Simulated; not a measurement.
# Ba2O9Sc5, RPBE: a self-consistent calculation at fixed positions

Program: an electronic-structure code (development build), plane waves with its own PAW datasets. The cell is a known structure type with other elements put in, at an estimated volume. It was generated, and needn't be a real material.

## Input

Lengths are in Å, energies in eV and positions fractional. Keys for the starting density, mixing and convergence are left out.

```yaml
crystal:
  lattice:
    - [4.226127, 0.0, 0.0]
    - [0.0, 4.226127, 0.0]
    - [0.0, 0.0, 12.387587]
  atoms:
    - { symbol: Ba, position: [0.0, 0.0, 0.1681] }
    - { symbol: Ba, position: [0.0, 0.0, 0.8319] }
    - { symbol: O, position: [0.5, 0.5, 0.1622] }
    - { symbol: O, position: [0.5, 0.5, 0.8378] }
    - { symbol: O, position: [0.0, 0.0, 0.5] }
    - { symbol: Sc, position: [0.0, 0.5, 0.5] }
    - { symbol: Sc, position: [0.5, 0.0, 0.5] }
    - { symbol: O, position: [0.5, 0.0, 0.0] }
    - { symbol: O, position: [0.0, 0.5, 0.0] }
    - { symbol: Sc, position: [0.5, 0.5, 0.0] }
    - { symbol: O, position: [0.5, 0.0, 0.3353] }
    - { symbol: O, position: [0.0, 0.5, 0.3353] }
    - { symbol: O, position: [0.5, 0.0, 0.6647] }
    - { symbol: O, position: [0.0, 0.5, 0.6647] }
    - { symbol: Sc, position: [0.5, 0.5, 0.3375] }
    - { symbol: Sc, position: [0.5, 0.5, 0.6625] }
kpoints:
  mp_grid: { grid: [4, 4, 2], shift: [0.5, 0.5, 0.5] }
magnetization:
  spin_polarized: false
scf:
  occupations: { method: cold, width: 0.023 }
  lower_state_search: "off"
hamiltonian:
  pseudopotentials: { kind: paw }
  xc: rpbe
basis:
  ecutwfc: 420
```

## Result

- Free energy: -27762.9674 eV per cell, -1735.1855 eV per atom (its zero depends on the PAW datasets)
- Energy extrapolated to zero smearing: -27762.9662 eV per cell
- Valence electrons: 129
- k-points at the start of the run: 3
- Spin: not polarised

Electrons near each atom are the smooth valence density's integral over a sphere (radii in Å: Ba 1.40, O 0.95, Sc 1.40). The spheres may overlap, only waves up to 11 Å⁻¹ are summed, and the values aren't ionic charges.

| Atom | Electrons |
|---|---|
| Ba 1 | 7.37 |
| Ba 2 | 7.37 |
| O 3 | 5.64 |
| O 4 | 5.64 |
| O 5 | 5.76 |
| Sc 6 | 10.20 |
| Sc 7 | 10.20 |
| O 8 | 5.61 |
| O 9 | 5.61 |
| Sc 10 | 10.26 |
| O 11 | 5.72 |
| O 12 | 5.72 |
| O 13 | 5.72 |
| O 14 | 5.72 |
| Sc 15 | 10.02 |
| Sc 16 | 10.02 |

Long-wave Fourier components of the smooth valence density, as its integral over the cell times exp(-iG·r), in electrons:

| h k l | d, Å | Re | Im |
|---|---|---|---|
| 0 0 1 | 12.388 | -12.3 | 0.00 |
| 0 0 2 | 6.194 | 12.8 | 0.00 |
| 0 1 0 | 4.226 | -18.1 | 0.00 |
| 1 0 0 | 4.226 | -18.1 | 0.00 |
| 0 0 3 | 4.129 | 12.8 | 0.00 |
| 0 1 1 | 4.000 | -5.19 | 0.00 |
| 0 1 -1 | 4.000 | -5.19 | 0.00 |
| 1 0 1 | 4.000 | -5.19 | 0.00 |
| 1 0 -1 | 4.000 | -5.19 | 0.00 |
| 0 1 2 | 3.491 | 4.04 | 0.00 |
| 0 1 -2 | 3.491 | 4.04 | 0.00 |
| 1 0 2 | 3.491 | 4.04 | 0.00 |
| 1 0 -2 | 3.491 | 4.04 | 0.00 |
| 0 0 4 | 3.097 | 6.64 | 0.00 |

This state isn't known to be the ground state.
